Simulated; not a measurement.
# Zn2S2, a composed functional: a self-consistent calculation at fixed positions

Program: an electronic-structure code (development build), plane waves with its own PAW datasets. The cell is a known structure type with other elements put in, then strained and with its atoms displaced. It was generated, and needn't be a real material.

## Input

Lengths are in Å, energies in eV and positions fractional. Keys for the starting density, mixing and convergence are left out.

```yaml
crystal:
  lattice:
    - [1.911693, 3.33517, -0.009405]
    - [-1.959783, 3.362935, 0.006992]
    - [-0.026902, -0.002285, 6.123922]
  atoms:
    - { symbol: Zn, position: [0.336854, 0.316163, 0.972558] }
    - { symbol: Zn, position: [0.642418, 0.697067, 0.483027] }
    - { symbol: S, position: [0.35481, 0.350813, 0.342782] }
    - { symbol: S, position: [0.658945, 0.635131, 0.89073] }
kpoints:
  mp_grid: { grid: [5, 5, 3], shift: [0.0, 0.5, 0.5] }
magnetization:
  spin_polarized: false
scf:
  occupations: { method: gaussian, width: 0.0117 }
  lower_state_search: "off"
hamiltonian:
  pseudopotentials: { kind: paw }
  xc: { exchange: rpbe, correlation: pbe }
basis:
  ecutwfc: 420
```

## Result

- Free energy: -8462.8201 eV per cell, -2115.7050 eV per atom (its zero depends on the PAW datasets)
- Energy extrapolated to zero smearing: -8462.8201 eV per cell
- Valence electrons: 36
- k-points at the start of the run: 38
- Spin: not polarised

Electrons near each atom are the smooth valence density's integral over a sphere (radii in Å: Zn 1.40, S 1.32). The spheres may overlap, only waves up to 11 Å⁻¹ are summed, and the values aren't ionic charges.

| Atom | Electrons |
|---|---|
| Zn 1 | 11.63 |
| Zn 2 | 11.28 |
| S 3 | 5.47 |
| S 4 | 5.51 |

Long-wave Fourier components of the smooth valence density, as its integral over the cell times exp(-iG·r), in electrons:

| h k l | d, Å | Re | Im |
|---|---|---|---|
| 0 0 1 | 6.124 | 1.00 | -0.32 |
| 0 1 0 | 3.373 | -10.5 | 0.08 |
| 1 1 0 | 3.349 | -11.5 | -0.23 |
| 1 0 0 | 3.331 | -13.8 | -0.49 |
| 0 0 2 | 3.062 | 15.7 | 9.91 |
| 0 1 1 | 2.963 | -1.95 | -12.8 |
| 0 1 -1 | 2.945 | -0.26 | -12.6 |
| 1 1 -1 | 2.939 | -2.17 | 10.6 |
| 1 1 1 | 2.937 | 1.29 | 10.2 |
| 1 0 -1 | 2.936 | 1.85 | -10.9 |
| 1 0 1 | 2.917 | -0.41 | -10.4 |
| 0 1 2 | 2.275 | -4.05 | -2.00 |
| 1 0 -2 | 2.263 | -8.34 | 3.93 |
| 1 1 -2 | 2.261 | -6.80 | 1.70 |

This state isn't known to be the ground state.
